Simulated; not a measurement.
# Lu4Ag2, a composed functional: a self-consistent calculation at fixed positions

Program: an electronic-structure code (development build), plane waves with its own PAW datasets. The cell is a known structure type with other elements put in, at an estimated volume. It was generated, and needn't be a real material.

## Input

Lengths are in Å, energies in eV and positions fractional. Keys for the starting density, mixing and convergence are left out.

```yaml
crystal:
  lattice:
    - [0.0, 0.0, 5.529951]
    - [3.591535, -3.591535, 2.764976]
    - [3.591535, 3.591535, -2.764976]
  atoms:
    - { symbol: Lu, position: [0.6585, 0.5, 0.817] }
    - { symbol: Lu, position: [0.1585, 0.183, 0.5] }
    - { symbol: Lu, position: [0.3415, 0.5, 0.183] }
    - { symbol: Lu, position: [0.8415, 0.817, 0.5] }
    - { symbol: Ag, position: [0.25, 0.0, 0.0] }
    - { symbol: Ag, position: [0.75, 0.0, 0.0] }
kpoints:
  mp_grid: { grid: [4, 4, 4], shift: [0.0, 0.0, 0.0] }
magnetization:
  spin_polarized: false
scf:
  occupations: { method: tetrahedron }
  lower_state_search: "off"
hamiltonian:
  pseudopotentials: { kind: paw }
  xc: { exchange: { slater: 0.32, pbe: 0.68 }, correlation: lyp }
basis:
  ecutwfc: 420
```

## Result

- Free energy: -73528.9899 eV per cell, -12254.8316 eV per atom (its zero depends on the PAW datasets)
- Valence electrons: 138
- k-points at the start of the run: 13
- Spin: not polarised

Electrons near each atom are the smooth valence density's integral over a sphere (radii in Å: Lu 1.40, Ag 1.40). The spheres may overlap, only waves up to 11 Å⁻¹ are summed, and the values aren't ionic charges.

| Atom | Electrons |
|---|---|
| Lu 1 | 22.89 |
| Lu 2 | 22.89 |
| Lu 3 | 22.89 |
| Lu 4 | 22.89 |
| Ag 5 | 18.29 |
| Ag 6 | 18.29 |

Long-wave Fourier components of the smooth valence density, as its integral over the cell times exp(-iG·r), in electrons:

| h k l | d, Å | Re | Im |
|---|---|---|---|
| 0 1 0 | 5.079 | 7.18 | 0.00 |
| 0 0 1 | 5.079 | 7.18 | 0.00 |
| 0 1 1 | 3.591 | -2.46 | 0.00 |
| 0 1 -1 | 3.591 | -2.46 | 0.00 |
| 1 2 0 | 2.778 | -50.1 | 0.00 |
| 1 -1 -1 | 2.778 | -50.1 | 0.00 |
| 1 0 1 | 2.778 | -50.1 | 0.00 |
| 1 1 1 | 2.778 | 50.1 | 0.00 |
| 1 2 -1 | 2.778 | 50.1 | 0.00 |
| 1 -1 0 | 2.778 | 50.1 | 0.00 |
| 1 0 -2 | 2.778 | 50.1 | 0.00 |
| 1 1 -2 | 2.778 | -50.1 | 0.00 |
| 2 1 -1 | 2.765 | 41.5 | 0.00 |
| 0 2 0 | 2.540 | 32.1 | 0.00 |

This state isn't known to be the ground state.
